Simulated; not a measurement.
# Sr2CuO2Cl2, a composed functional: a self-consistent calculation at fixed positions

Program: an electronic-structure code (development build), plane waves with its own PAW datasets. The cell is strained, with displaced atoms. It was generated, and needn't be a real material.

## Input

Lengths are in Å, energies in eV and positions fractional. Keys for the starting density, mixing and convergence are left out.

```yaml
crystal:
  lattice:
    - [0.001406, 3.91599, 0.002048]
    - [3.92019, 0.001406, 0.001656]
    - [1.957544, 1.954675, -7.703929]
  atoms:
    - { symbol: Sr, position: [0.421994, 0.391399, 0.212528] }
    - { symbol: Sr, position: [0.66011, 0.635328, 0.792833] }
    - { symbol: Cu, position: [0.969781, 0.973125, 0.99108] }
    - { symbol: O, position: [0.53531, 0.99962, 0.984822] }
    - { symbol: O, position: [0.012835, 0.469259, 0.99239] }
    - { symbol: Cl, position: [0.174018, 0.215946, 0.623468] }
    - { symbol: Cl, position: [0.80944, 0.769987, 0.362246] }
kpoints:
  mp_grid: { grid: [5, 5, 3], shift: [0.5, 0.5, 0.5] }
magnetization:
  spin_polarized: false
scf:
  occupations: { method: cold, width: 0.0498 }
  lower_state_search: "off"
hamiltonian:
  pseudopotentials: { kind: paw }
  xc: { exchange: { rpw86: 0.59, pbe: 0.41 }, correlation: lda }
basis:
  ecutwfc: 420
```

## Result

- Free energy: -17272.0909 eV per cell, -2467.4416 eV per atom (its zero depends on the PAW datasets)
- Energy extrapolated to zero smearing: -17272.0906 eV per cell
- Valence electrons: 65
- k-points at the start of the run: 38
- Spin: not polarised

Electrons near each atom are the smooth valence density's integral over a sphere (radii in Å: Sr 1.40, Cu 1.40, O 0.95, Cl 1.28). The spheres may overlap, only waves up to 11 Å⁻¹ are summed, and the values aren't ionic charges.

| Atom | Electrons |
|---|---|
| Sr 1 | 8.10 |
| Sr 2 | 8.20 |
| Cu 3 | 19.44 |
| O 4 | 5.82 |
| O 5 | 5.75 |
| Cl 6 | 6.33 |
| Cl 7 | 6.33 |

Long-wave Fourier components of the smooth valence density, as the integral over the cell of the density times exp(-iG·r), in electrons:

| h k l | d, Å | Re | Im |
|---|---|---|---|
| 0 0 1 | 7.706 | 25.3 | 1.42 |
| 0 0 2 | 3.853 | 14.9 | 3.53 |
| 0 1 0 | 3.800 | 8.74 | 2.48 |
| 0 1 1 | 3.798 | 11.1 | 4.33 |
| 1 0 0 | 3.796 | 11.1 | 6.15 |
| 1 0 1 | 3.794 | 9.34 | 7.38 |
| 0 1 -1 | 3.118 | 13.1 | 0.25 |
| 1 0 -1 | 3.116 | 12.1 | 1.69 |
| 0 1 2 | 3.115 | 9.60 | 2.27 |
| 1 0 2 | 3.113 | 9.89 | 2.65 |
| 1 1 1 | 2.772 | 18.1 | 3.48 |
| 1 -1 0 | 2.769 | 20.1 | 1.02 |
| 1 1 0 | 2.609 | 0.24 | 4.60 |
| 1 1 2 | 2.607 | 4.23 | 3.67 |

This state isn't known to be the ground state.
